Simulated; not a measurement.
# Hg6, PBE: a self-consistent calculation at fixed positions

Program: an electronic-structure code (development build), plane waves with its own PAW datasets. The cell is strained, with displaced atoms. It was generated, and needn't be a real material.

## Input

Lengths are in Å, energies in eV and positions fractional. Keys for the starting density, mixing and convergence are left out.

```yaml
crystal:
  lattice:
    - [4.444628, -0.053532, -0.003091]
    - [-2.268675, 3.938276, -0.039525]
    - [-0.00527, -0.08085, 7.528852]
  atoms:
    - { symbol: Hg, position: [0.006906, 0.996254, 0.251663] }
    - { symbol: Hg, position: [0.971605, 0.962411, 0.748413] }
    - { symbol: Hg, position: [0.679843, 0.335792, 0.010526] }
    - { symbol: Hg, position: [0.360233, 0.695867, 0.234025] }
    - { symbol: Hg, position: [0.348992, 0.686809, 0.75017] }
    - { symbol: Hg, position: [0.667098, 0.343033, 0.500009] }
kpoints:
  mp_grid: { grid: [5, 5, 3], shift: [0.0, 0.5, 0.0] }
magnetization:
  spin_polarized: false
scf:
  occupations: { method: fermi_dirac }
  lower_state_search: "off"
hamiltonian:
  pseudopotentials: { kind: paw }
  xc: pbe
basis:
  ecutwfc: 420
```

## Result

- Free energy: -82877.7073 eV per cell, -13812.9512 eV per atom (its zero depends on the PAW datasets)
- Energy extrapolated to zero smearing: -82877.6713 eV per cell
- Valence electrons: 120
- k-points at the start of the run: 38
- Spin: not polarised

Electrons near each atom are the smooth valence density's integral over a sphere (radii in Å: Hg 1.40). The spheres may overlap, only waves up to 11 Å⁻¹ are summed, and the values aren't ionic charges.

| Atom | Electrons |
|---|---|
| Hg 1 | 18.82 |
| Hg 2 | 18.85 |
| Hg 3 | 18.57 |
| Hg 4 | 18.82 |
| Hg 5 | 18.85 |
| Hg 6 | 18.56 |

Long-wave Fourier components of the smooth valence density, as its integral over the cell times exp(-iG·r), in electrons:

| h k l | d, Å | Re | Im |
|---|---|---|---|
| 0 0 1 | 7.528 | 1.44 | -1.12 |
| 0 1 0 | 3.910 | 2.75 | 6.37 |
| 1 -1 0 | 3.904 | -0.72 | -2.12 |
| 1 0 0 | 3.824 | -2.43 | 4.84 |
| 0 0 2 | 3.764 | -29.0 | -4.79 |
| 0 1 -1 | 3.500 | 3.32 | 1.66 |
| 1 -1 1 | 3.478 | -3.35 | 2.46 |
| 1 -1 -1 | 3.453 | -1.64 | 1.81 |
| 0 1 1 | 3.440 | -3.67 | 0.31 |
| 1 0 -1 | 3.426 | 1.40 | -1.51 |
| 1 0 1 | 3.393 | -1.74 | 0.29 |
| 0 1 -2 | 2.741 | -27.6 | -45.2 |
| 1 -1 2 | 2.722 | -21.9 | -35.6 |
| 1 0 -2 | 2.699 | -18.9 | 34.1 |

This state isn't known to be the ground state.
